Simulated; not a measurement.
# Br2, a composed functional: a self-consistent calculation at fixed positions

Program: an electronic-structure code (development build), plane waves with its own PAW datasets. The cell is a crystal's, with a point defect. It was generated, and needn't be a real material.

## Input

Lengths are in Å, energies in eV and positions fractional. Keys for the starting density, mixing and convergence are left out.

```yaml
crystal:
  lattice:
    - [3.728608, -0.002844, -0.02887]
    - [-1.866767, 3.076021, 0.025684]
    - [-0.047628, 0.021428, 6.026374]
  atoms:
    - { symbol: Br, position: [0.445636, 0.618053, 0.236311] }
    - { symbol: Br, position: [0.68404, 0.225519, 0.716147] }
kpoints:
  mp_grid: { grid: [6, 6, 3], shift: [0.0, 0.5, 0.5] }
magnetization:
  spin_polarized: false
scf:
  occupations: { method: cold, width: 0.0263 }
  lower_state_search: "off"
hamiltonian:
  pseudopotentials: { kind: paw }
  xc:
    exchange: { pbe: { weight: 1.0, kappa: 1.01, mu: 0.1357 } }
    correlation: pbe
basis:
  ecutwfc: 420
```

## Result

- Free energy: -5474.1291 eV per cell, -2737.0646 eV per atom (its zero depends on the PAW datasets)
- Energy extrapolated to zero smearing: -5474.1292 eV per cell
- Valence electrons: 14
- k-points at the start of the run: 54
- Spin: not polarised

Electrons near each atom are the smooth valence density's integral over a sphere (radii in Å: Br 1.40). The spheres may overlap, only waves up to 11 Å⁻¹ are summed, and the values aren't ionic charges.

| Atom | Electrons |
|---|---|
| Br 1 | 5.69 |
| Br 2 | 5.69 |

Long-wave Fourier components of the smooth valence density, as its integral over the cell times exp(-iG·r), in electrons:

| h k l | d, Å | Re | Im |
|---|---|---|---|
| 0 0 1 | 6.026 | -0.70 | -0.10 |
| 1 -1 0 | 3.190 | -1.51 | 1.90 |
| 1 0 0 | 3.186 | -4.10 | 1.77 |
| 0 1 0 | 3.075 | -1.68 | -0.90 |
| 0 0 2 | 3.013 | -5.24 | -1.61 |
| 1 -1 -1 | 2.840 | -2.17 | 3.76 |
| 1 0 -1 | 2.828 | 2.99 | -1.86 |
| 1 0 1 | 2.805 | -2.92 | 0.77 |
| 1 -1 1 | 2.800 | 3.27 | -3.04 |
| 0 1 1 | 2.747 | 3.55 | 2.65 |
| 0 1 -1 | 2.731 | -3.94 | -1.40 |
| 1 -1 -2 | 2.209 | 0.44 | -1.13 |
| 1 0 -2 | 2.200 | 1.13 | -0.96 |
| 1 0 2 | 2.179 | 1.82 | -0.20 |

This state isn't known to be the ground state.
